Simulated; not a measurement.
# Cd2Ge2Li4Se8, r2SCAN: a self-consistent calculation at fixed positions

Program: an electronic-structure code (development build), plane waves with its own PAW datasets. The cell is a known structure type with other elements put in, then strained and with its atoms displaced. It was generated, and needn't be a real material.

## Input

Lengths are in Å, energies in eV and positions fractional. Keys for the starting density, mixing and convergence are left out.

```yaml
crystal:
  lattice:
    - [8.065351, 0.163158, -0.040435]
    - [0.144442, 7.015316, 0.105179]
    - [-0.033283, 0.097793, 6.616286]
  atoms:
    - { symbol: Cd, position: [0.017437, 0.857824, 0.364278] }
    - { symbol: Cd, position: [0.504179, 0.150448, 0.844485] }
    - { symbol: Ge, position: [0.506516, 0.823364, 0.384126] }
    - { symbol: Ge, position: [0.030474, 0.167737, 0.885817] }
    - { symbol: Li, position: [0.760361, 0.681207, 0.87384] }
    - { symbol: Li, position: [0.728108, 0.338014, 0.379589] }
    - { symbol: Li, position: [0.261657, 0.653019, 0.855314] }
    - { symbol: Li, position: [0.268679, 0.319816, 0.361303] }
    - { symbol: Se, position: [0.997344, 0.857221, 0.748187] }
    - { symbol: Se, position: [0.481252, 0.117812, 0.263025] }
    - { symbol: Se, position: [0.737353, 0.65615, 0.267122] }
    - { symbol: Se, position: [0.791096, 0.349947, 0.759074] }
    - { symbol: Se, position: [0.251974, 0.673579, 0.266445] }
    - { symbol: Se, position: [0.23235, 0.333389, 0.733112] }
    - { symbol: Se, position: [0.518721, 0.818835, 0.697442] }
    - { symbol: Se, position: [0.012238, 0.191901, 0.229329] }
kpoints:
  mp_grid: { grid: [3, 3, 3], shift: [0.0, 0.0, 0.5] }
magnetization:
  spin_polarized: false
scf:
  occupations: { method: fermi_dirac, width: 0.0143 }
  lower_state_search: "off"
hamiltonian:
  pseudopotentials: { kind: paw }
  xc: r2scan
basis:
  ecutwfc: 500
```

## Result

- Free energy: -69799.8087 eV per cell, -4362.4880 eV per atom (its zero depends on the PAW datasets)
- Energy extrapolated to zero smearing: -69799.8087 eV per cell
- Valence electrons: 208
- k-points at the start of the run: 14
- Spin: not polarised

Electrons near each atom are the smooth valence density's integral over a sphere (radii in Å: Cd 1.40, Ge 1.40, Li 1.40, Se 1.40). The spheres may overlap, only waves up to 11 Å⁻¹ are summed, and the values aren't ionic charges.

| Atom | Electrons |
|---|---|
| Cd 1 | 18.93 |
| Cd 2 | 18.71 |
| Ge 3 | 13.59 |
| Ge 4 | 13.20 |
| Li 5 | 2.89 |
| Li 6 | 2.79 |
| Li 7 | 2.70 |
| Li 8 | 3.03 |
| Se 9 | 15.14 |
| Se 10 | 15.27 |
| Se 11 | 15.15 |
| Se 12 | 15.09 |
| Se 13 | 15.21 |
| Se 14 | 15.23 |
| Se 15 | 15.46 |
| Se 16 | 15.23 |

Long-wave Fourier components of the smooth valence density, as its integral over the cell times exp(-iG·r), in electrons:

| h k l | d, Å | Re | Im |
|---|---|---|---|
| 1 0 0 | 8.060 | 3.32 | -4.82 |
| 0 1 0 | 7.009 | 29.6 | 1.54 |
| 0 0 1 | 6.614 | -9.87 | 0.79 |
| 1 1 0 | 5.400 | -8.12 | -8.60 |
| 1 -1 0 | 5.184 | 1.84 | -1.01 |
| 1 0 -1 | 5.141 | 8.99 | 4.80 |
| 1 0 1 | 5.085 | 0.51 | -2.60 |
| 0 1 1 | 4.884 | 29.4 | -34.8 |
| 0 1 -1 | 4.739 | -31.9 | -31.4 |
| 1 1 1 | 4.215 | -5.17 | -6.93 |
| 1 1 -1 | 4.151 | 2.83 | 6.33 |
| 1 -1 -1 | 4.140 | 0.93 | -0.11 |
| 2 0 0 | 4.030 | 44.6 | -8.47 |
| 1 -1 1 | 4.023 | -3.26 | -2.68 |

This state isn't known to be the ground state.
